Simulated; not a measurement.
# Sb2Nb2, a composed functional: a self-consistent calculation at fixed positions

Program: an electronic-structure code (development build), plane waves with its own PAW datasets. The cell is a known structure type with other elements put in, then strained and with its atoms displaced. It was generated, and needn't be a real material.

## Input

Lengths are in Å, energies in eV and positions fractional. Keys for the starting density, mixing and convergence are left out.

```yaml
crystal:
  lattice:
    - [-0.044958, 3.728668, -0.002477]
    - [3.672944, -0.044958, 0.044093]
    - [1.739391, 1.846045, -6.273479]
  atoms:
    - { symbol: Sb, position: [0.409205, 0.408579, 0.165981] }
    - { symbol: Sb, position: [0.15641, 0.664863, 0.666268] }
    - { symbol: Nb, position: [0.014632, 0.977343, 0.996138] }
    - { symbol: Nb, position: [0.758077, 0.257643, 0.503106] }
kpoints:
  mp_grid: { grid: [3, 3, 2], shift: [0, 0, 0] }
magnetization:
  spin_polarized: false
scf:
  occupations: { method: methfessel_paxton, width: 0.013 }
hamiltonian:
  pseudopotentials: { kind: paw }
  xc: { exchange: pbesol, correlation: pbesol, exx: { coeff: 0.425 } }
basis:
  ecutwfc: 420
```

## Result

The hybrid ran on the mesh above. Its free energy and density were then corrected to a 5×5×3 mesh, by adding the change that a PBEsol run showed between the two meshes.

- Free energy: -21953.7680 eV per cell, -5488.4420 eV per atom (its zero depends on the PAW datasets)
- Valence electrons: 56
- k-points at the start of the run: 10
- Spin: not polarised

Electrons near each atom are the smooth valence density's integral over a sphere (radii in Å: Sb 1.40, Nb 1.40). The spheres may overlap, only waves up to 11 Å⁻¹ are summed, and the values aren't ionic charges.

| Atom | Electrons |
|---|---|
| Sb 1 | 13.38 |
| Sb 2 | 13.43 |
| Nb 3 | 11.22 |
| Nb 4 | 11.20 |

Long-wave Fourier components of the smooth valence density, as its integral over the cell times exp(-iG·r), in electrons:

| h k l | d, Å | Re | Im |
|---|---|---|---|
| 0 0 1 | 6.293 | 0.02 | 0.49 |
| 1 0 1 | 3.575 | 2.77 | 5.13 |
| 1 0 0 | 3.574 | 5.42 | -6.62 |
| 0 1 0 | 3.547 | -6.08 | -3.50 |
| 0 1 1 | 3.502 | -5.49 | 4.86 |
| 0 0 2 | 3.147 | 4.88 | -15.9 |
| 0 1 -1 | 2.796 | 15.0 | -1.42 |
| 1 0 2 | 2.788 | -2.15 | 13.5 |
| 1 0 -1 | 2.785 | -2.09 | -15.6 |
| 0 1 2 | 2.731 | 12.9 | 3.55 |
| 1 -1 0 | 2.648 | -0.14 | -1.78 |
| 1 1 1 | 2.585 | 0.00 | 1.30 |
| 1 -1 1 | 2.457 | 17.9 | -13.8 |
| 1 -1 -1 | 2.425 | 16.8 | 11.6 |

This state isn't known to be the ground state.
